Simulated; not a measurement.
# Rb2PbCl6, BLYP: a self-consistent calculation at fixed positions

Program: an electronic-structure code (development build), plane waves with its own PAW datasets. The cell is disordered. It was generated, and needn't be a real material.

## Input

Lengths are in Å, energies in eV and positions fractional. Keys for the starting density, mixing and convergence are left out.

```yaml
crystal:
  lattice:
    - [7.668315, 0.329756, 0.851186]
    - [-1.479353, 6.771453, 0.370778]
    - [-0.555648, 1.327687, 5.694588]
  atoms:
    - { symbol: Rb, position: [0.951966, 0.697939, 0.429167] }
    - { symbol: Rb, position: [0.451505, 0.646028, 0.142519] }
    - { symbol: Pb, position: [0.206665, 0.358714, 0.756167] }
    - { symbol: Cl, position: [0.636617, 0.95183, 0.475497] }
    - { symbol: Cl, position: [0.812205, 0.258602, 0.074028] }
    - { symbol: Cl, position: [0.583998, 0.404953, 0.743675] }
    - { symbol: Cl, position: [0.11731, 0.909614, 0.863848] }
    - { symbol: Cl, position: [0.199236, 0.168118, 0.250533] }
    - { symbol: Cl, position: [0.401492, 0.105028, 0.599777] }
kpoints:
  mp_grid: { grid: [3, 3, 3], shift: [0.5, 0.0, 0.0] }
magnetization:
  spin_polarized: false
scf:
  occupations: { method: fermi_dirac }
  lower_state_search: "off"
hamiltonian:
  pseudopotentials: { kind: paw }
  xc: blyp
basis:
  ecutwfc: 420
```

## Result

- Free energy: -25007.6287 eV per cell, -2778.6254 eV per atom (its zero depends on the PAW datasets)
- Energy extrapolated to zero smearing: -25007.4848 eV per cell
- Valence electrons: 74
- k-points at the start of the run: 14
- Spin: not polarised

Electrons near each atom are the smooth valence density's integral over a sphere (radii in Å: Rb 1.40, Pb 1.40, Cl 1.28). The spheres may overlap, only waves up to 11 Å⁻¹ are summed, and the values aren't ionic charges.

| Atom | Electrons |
|---|---|
| Rb 1 | 7.44 |
| Rb 2 | 7.43 |
| Pb 3 | 11.80 |
| Cl 4 | 6.11 |
| Cl 5 | 6.06 |
| Cl 6 | 6.14 |
| Cl 7 | 6.17 |
| Cl 8 | 6.16 |
| Cl 9 | 6.14 |

Long-wave Fourier components of the smooth valence density, as the integral over the cell of the density times exp(-iG·r), in electrons:

| h k l | d, Å | Re | Im |
|---|---|---|---|
| 1 0 0 | 7.596 | -2.31 | -11.8 |
| 0 1 0 | 6.531 | -0.63 | -10.1 |
| 0 0 1 | 5.601 | -2.99 | 7.20 |
| 1 -1 0 | 5.457 | 8.82 | -1.54 |
| 0 1 1 | 5.070 | 3.97 | -9.22 |
| 1 0 1 | 4.678 | 11.4 | -4.19 |
| 1 1 0 | 4.566 | -5.84 | 1.76 |
| 1 -1 -1 | 4.362 | -4.21 | 2.72 |
| 1 0 -1 | 4.355 | -5.81 | -1.38 |
| 1 1 1 | 4.085 | 12.0 | -14.3 |
| 2 0 0 | 3.798 | -2.26 | -6.91 |
| 0 1 -1 | 3.733 | -13.9 | 0.37 |
| 1 -1 1 | 3.572 | 5.22 | 9.36 |
| 2 -1 0 | 3.572 | 1.89 | -19.7 |

This state isn't known to be the ground state.
